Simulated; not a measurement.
# Sb2Rb2Mn2, PBE: a self-consistent calculation at fixed positions

Program: an electronic-structure code (development build), plane waves with its own PAW datasets. The cell is disordered. It was generated, and needn't be a real material.

## Input

Lengths are in Å, energies in eV and positions fractional. Keys for the starting density, mixing and convergence are left out.

```yaml
crystal:
  lattice:
    - [6.34153, -0.217659, 0.350378]
    - [-0.883747, 5.622886, -0.632929]
    - [0.711526, -0.039496, 5.505919]
  atoms:
    - { symbol: Sb, position: [0.646545, 0.83649, 0.36862] }
    - { symbol: Sb, position: [0.392675, 0.36768, 0.11111] }
    - { symbol: Rb, position: [0.975001, 0.971433, 0.849933] }
    - { symbol: Rb, position: [0.898021, 0.400101, 0.424726] }
    - { symbol: Mn, position: [0.373468, 0.465165, 0.628894] }
    - { symbol: Mn, position: [0.240889, 0.897835, 0.282346] }
kpoints:
  mp_grid: { grid: [3, 3, 4], shift: [0.0, 0.5, 0.0] }
magnetization:
  spin_polarized: false
scf:
  occupations: { method: fermi_dirac }
  lower_state_search: "off"
hamiltonian:
  pseudopotentials: { kind: paw }
  xc: pbe
basis:
  ecutwfc: 420
```

## Result

- Free energy: -27294.3882 eV per cell, -4549.0647 eV per atom (its zero depends on the PAW datasets)
- Energy extrapolated to zero smearing: -27294.0818 eV per cell
- Valence electrons: 78
- k-points at the start of the run: 19
- Spin: not polarised

Electrons near each atom are the smooth valence density's integral over a sphere (radii in Å: Sb 1.40, Rb 1.40, Mn 1.40). The spheres may overlap, only waves up to 11 Å⁻¹ are summed, and the values aren't ionic charges.

| Atom | Electrons |
|---|---|
| Sb 1 | 13.07 |
| Sb 2 | 13.04 |
| Rb 3 | 7.50 |
| Rb 4 | 7.53 |
| Mn 5 | 13.99 |
| Mn 6 | 13.95 |

Long-wave Fourier components of the smooth valence density, as the integral over the cell of the density times exp(-iG·r), in electrons:

| h k l | d, Å | Re | Im |
|---|---|---|---|
| 1 0 0 | 6.153 | -14.0 | -15.7 |
| 0 1 0 | 5.588 | -3.06 | 3.79 |
| 0 0 1 | 5.428 | -12.8 | -18.2 |
| 1 -1 0 | 4.547 | 19.4 | 5.13 |
| 1 0 1 | 4.441 | 0.16 | 0.70 |
| 0 1 -1 | 4.115 | -4.25 | 2.17 |
| 1 -1 1 | 3.900 | -0.15 | 0.35 |
| 1 1 0 | 3.820 | 7.31 | 7.04 |
| 1 0 -1 | 3.780 | 5.50 | -10.4 |
| 0 1 1 | 3.704 | 11.7 | -18.9 |
| 1 -1 -1 | 3.181 | 13.8 | -18.7 |
| 1 1 1 | 3.167 | -7.50 | 15.6 |
| 1 1 -1 | 3.083 | 17.1 | 0.00 |
| 2 0 0 | 3.077 | -5.84 | 14.8 |

This state isn't known to be the ground state. Spin polarisation was switched off, and a magnetic state may lie much lower.
